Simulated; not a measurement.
# Eu2Nb2P2F2, PBE: a self-consistent calculation at fixed positions

Program: an electronic-structure code (development build), plane waves with its own PAW datasets. The cell is a known structure type with other elements put in, then strained and with its atoms displaced. It was generated, and needn't be a real material.

## Input

Lengths are in Å, energies in eV and positions fractional. Keys for the starting density, mixing and convergence are left out.

```yaml
crystal:
  lattice:
    - [4.129229, -0.014784, -0.065012]
    - [-0.014784, 4.036438, 0.022161]
    - [-0.144421, 0.049229, 9.175634]
  atoms:
    - { symbol: Eu, position: [0.527671, 0.029111, 0.16747] }
    - { symbol: Eu, position: [0.985166, 0.470075, 0.833634] }
    - { symbol: Nb, position: [0.984172, 0.025787, 0.503187] }
    - { symbol: Nb, position: [0.503891, 0.50983, 0.52102] }
    - { symbol: P, position: [0.974384, 0.470304, 0.331744] }
    - { symbol: P, position: [0.430872, 0.989349, 0.670513] }
    - { symbol: F, position: [0.979938, 0.031163, 0.002443] }
    - { symbol: F, position: [0.491793, 0.507998, 0.009757] }
kpoints:
  mp_grid: { grid: [4, 5, 2], shift: [0.0, 0.5, 0.5] }
magnetization:
  spin_polarized: false
scf:
  occupations: { method: fermi_dirac, width: 0.0417 }
  lower_state_search: "off"
hamiltonian:
  pseudopotentials: { kind: paw }
  xc: pbe
basis:
  ecutwfc: 420
```

## Result

- Free energy: -29761.1732 eV per cell, -3720.1467 eV per atom (its zero depends on the PAW datasets)
- Energy extrapolated to zero smearing: -29761.0450 eV per cell
- Valence electrons: 84
- k-points at the start of the run: 20
- Spin: not polarised

Electrons near each atom are the smooth valence density's integral over a sphere (radii in Å: Eu 1.40, Nb 1.40, P 1.39, F 0.96). The spheres may overlap, only waves up to 11 Å⁻¹ are summed, and the values aren't ionic charges.

| Atom | Electrons |
|---|---|
| Eu 1 | 14.67 |
| Eu 2 | 14.68 |
| Nb 3 | 11.59 |
| Nb 4 | 11.52 |
| P 5 | 4.74 |
| P 6 | 4.93 |
| F 7 | 6.71 |
| F 8 | 6.70 |

Long-wave Fourier components of the smooth valence density, as its integral over the cell times exp(-iG·r), in electrons:

| h k l | d, Å | Re | Im |
|---|---|---|---|
| 0 0 1 | 9.172 | 0.92 | 1.28 |
| 0 0 2 | 4.586 | 15.0 | -3.76 |
| 1 0 0 | 4.128 | 0.31 | 4.05 |
| 0 1 0 | 4.036 | -0.17 | -6.58 |
| 1 0 -1 | 3.809 | -2.28 | -13.4 |
| 1 0 1 | 3.720 | 2.04 | 15.7 |
| 0 1 1 | 3.709 | -0.72 | -17.4 |
| 0 1 -1 | 3.680 | 0.44 | 13.5 |
| 1 0 -2 | 3.117 | 0.47 | -22.0 |
| 0 0 3 | 3.057 | -18.2 | 1.97 |
| 0 1 2 | 3.046 | 0.47 | -17.2 |
| 1 0 2 | 3.021 | 0.02 | 21.7 |
| 0 1 -2 | 3.014 | -0.59 | 17.8 |
| 1 -1 0 | 2.896 | 1.25 | 4.41 |

This state isn't known to be the ground state.
